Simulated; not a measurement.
# VAs, PBE +U with spin-orbit coupling: a self-consistent calculation at fixed positions

Program: an electronic-structure code (development build), plane waves with its own PAW datasets. The cell is a known structure type with other elements put in, at an estimated volume. It was generated, and needn't be a real material.

## Input

Lengths are in Å, energies in eV and positions fractional. Keys for the starting density, mixing and convergence are left out.

```yaml
crystal:
  lattice:
    - [0.0, 2.56298219, 2.56298219]
    - [2.56298219, 0.0, 2.56298219]
    - [2.56298219, 2.56298219, 0.0]
  atoms:
    - { symbol: V, position: [0.0, 0.0, 0.0] }
    - { symbol: As, position: [0.5, 0.5, 0.5] }
kpoints:
  mp_grid: { grid: [6, 6, 6], shift: [0.0, 0.0, 0.0] }
magnetization:
  noncollinear: true
  spin_orbit: true
scf:
  occupations: { method: fermi_dirac }
hamiltonian:
  pseudopotentials: { kind: paw_fr }
  xc: pbe
  hubbard:
    projectors: all-electron-ortho-atomic
    sites: [{ species: V, l: d, u_eff: 6.27 }]
basis:
  ecutwfc: 420
```

## Result

- Free energy: -7763.5522 eV per cell, -3881.7761 eV per atom (its zero depends on the PAW datasets)
- Energy extrapolated to zero smearing: -7763.5473 eV per cell
- Valence electrons: 28
- k-points at the start of the run: 112 (the crystal's symmetry wasn't imposed)
- Spin: spinor wavefunctions, with every site's spin moment under 0.01 μB

Electrons near each atom are the smooth valence density's integral over a sphere (radii in Å: V 1.40, As 1.40). The spheres may overlap, only waves up to 11 Å⁻¹ are summed, and the values aren't ionic charges.

| Atom | Electrons |
|---|---|
| V 1 | 12.09 |
| As 2 | 14.47 |

Eigenvalues of the Hubbard occupation matrices (spin and orbital together):

- V 1 3d: 0.07 0.07 0.07 0.07 0.35 0.35 0.35 0.35 0.98 0.98

Long-wave Fourier components of the smooth valence density, as the integral over the cell of the density times exp(-iG·r), in electrons:

| h k l | d, Å | Re | Im |
|---|---|---|---|
| 0 0 1 | 2.959 | -1.84 | 0.00 |
| 0 1 0 | 2.959 | -1.84 | 0.00 |
| 1 0 0 | 2.959 | -1.84 | 0.00 |
| 1 1 1 | 2.959 | -1.84 | 0.00 |
| 0 1 1 | 2.563 | 16.3 | 0.00 |
| 1 0 1 | 2.563 | 16.3 | 0.00 |
| 1 1 0 | 2.563 | 16.3 | 0.00 |
| 0 1 -1 | 1.812 | 11.5 | 0.00 |
| 1 0 -1 | 1.812 | 11.5 | 0.00 |
| 1 1 2 | 1.812 | 11.5 | 0.00 |
| 1 -1 0 | 1.812 | 11.5 | 0.00 |
| 1 2 1 | 1.812 | 11.5 | 0.00 |
| 2 1 1 | 1.812 | 11.5 | 0.00 |
| 0 1 2 | 1.546 | -1.26 | 0.00 |

A later search on this cell and these settings reached a state 638 meV per atom lower, so the state above isn't the ground state.
